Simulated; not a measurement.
# RuGaMn6N2, PBE: a self-consistent calculation at fixed positions

Program: an electronic-structure code (development build), plane waves with its own PAW datasets. The cell is a crystal's, with a point defect. It was generated, and needn't be a real material.

## Input

Lengths are in Å, energies in eV and positions fractional. Keys for the starting density, mixing and convergence are left out.

```yaml
crystal:
  lattice:
    - [7.717661, -0.030921, 0.000812]
    - [-0.015461, 3.854031, 0.016355]
    - [0.000406, 0.016355, 3.870832]
  atoms:
    - { symbol: Ru, position: [0.007853, 0.962662, 0.028946] }
    - { symbol: Ga, position: [0.509647, 0.952991, 0.963156] }
    - { symbol: Mn, position: [0.014147, 0.413673, 0.465014] }
    - { symbol: Mn, position: [0.498858, 0.46583, 0.439223] }
    - { symbol: Mn, position: [0.251017, 0.956103, 0.472591] }
    - { symbol: Mn, position: [0.760593, 0.017596, 0.467047] }
    - { symbol: Mn, position: [0.271208, 0.497932, 0.977261] }
    - { symbol: Mn, position: [0.732351, 0.470382, 0.990069] }
    - { symbol: "N", position: [0.224881, 0.460512, 0.533701] }
    - { symbol: "N", position: [0.74357, 0.542696, 0.521899] }
kpoints:
  mp_grid: { grid: [3, 5, 5], shift: [0.5, 0.5, 0.0] }
magnetization:
  spin_polarized: false
scf:
  occupations: { method: gaussian, width: 0.013 }
  lower_state_search: "off"
hamiltonian:
  pseudopotentials: { kind: paw }
  xc: pbe
basis:
  ecutwfc: 420
```

## Result

- Free energy: -33822.1213 eV per cell, -3382.2121 eV per atom (its zero depends on the PAW datasets)
- Energy extrapolated to zero smearing: -33822.1207 eV per cell
- Valence electrons: 129
- k-points at the start of the run: 38
- Spin: not polarised

Electrons near each atom are the smooth valence density's integral over a sphere (radii in Å: Ru 1.40, Ga 1.40, Mn 1.40, N 1.02). The spheres may overlap, only waves up to 11 Å⁻¹ are summed, and the values aren't ionic charges.

| Atom | Electrons |
|---|---|
| Ru 1 | 15.10 |
| Ga 2 | 12.28 |
| Mn 3 | 15.61 |
| Mn 4 | 14.99 |
| Mn 5 | 15.14 |
| Mn 6 | 15.20 |
| Mn 7 | 15.27 |
| Mn 8 | 15.16 |
| N 9 | 5.40 |
| N 10 | 5.14 |

Long-wave Fourier components of the smooth valence density, as its integral over the cell times exp(-iG·r), in electrons:

| h k l | d, Å | Re | Im |
|---|---|---|---|
| 1 0 0 | 7.718 | 0.48 | -1.28 |
| 0 0 1 | 3.871 | -8.41 | -7.53 |
| 2 0 0 | 3.859 | -8.82 | -3.61 |
| 0 1 0 | 3.854 | -8.35 | -3.32 |
| 1 0 1 | 3.460 | -2.12 | -1.54 |
| 1 0 -1 | 3.460 | -4.23 | 4.02 |
| 1 -1 0 | 3.459 | 1.77 | 5.23 |
| 1 1 0 | 3.437 | 9.44 | -2.32 |
| 0 1 1 | 2.743 | -0.55 | 6.79 |
| 2 -1 0 | 2.738 | 5.16 | 4.10 |
| 2 0 1 | 2.733 | 4.53 | -4.86 |
| 2 0 -1 | 2.732 | 4.46 | 4.71 |
| 0 1 -1 | 2.720 | 2.74 | 8.67 |
| 2 1 0 | 2.716 | 3.46 | -0.73 |

This state isn't known to be the ground state.
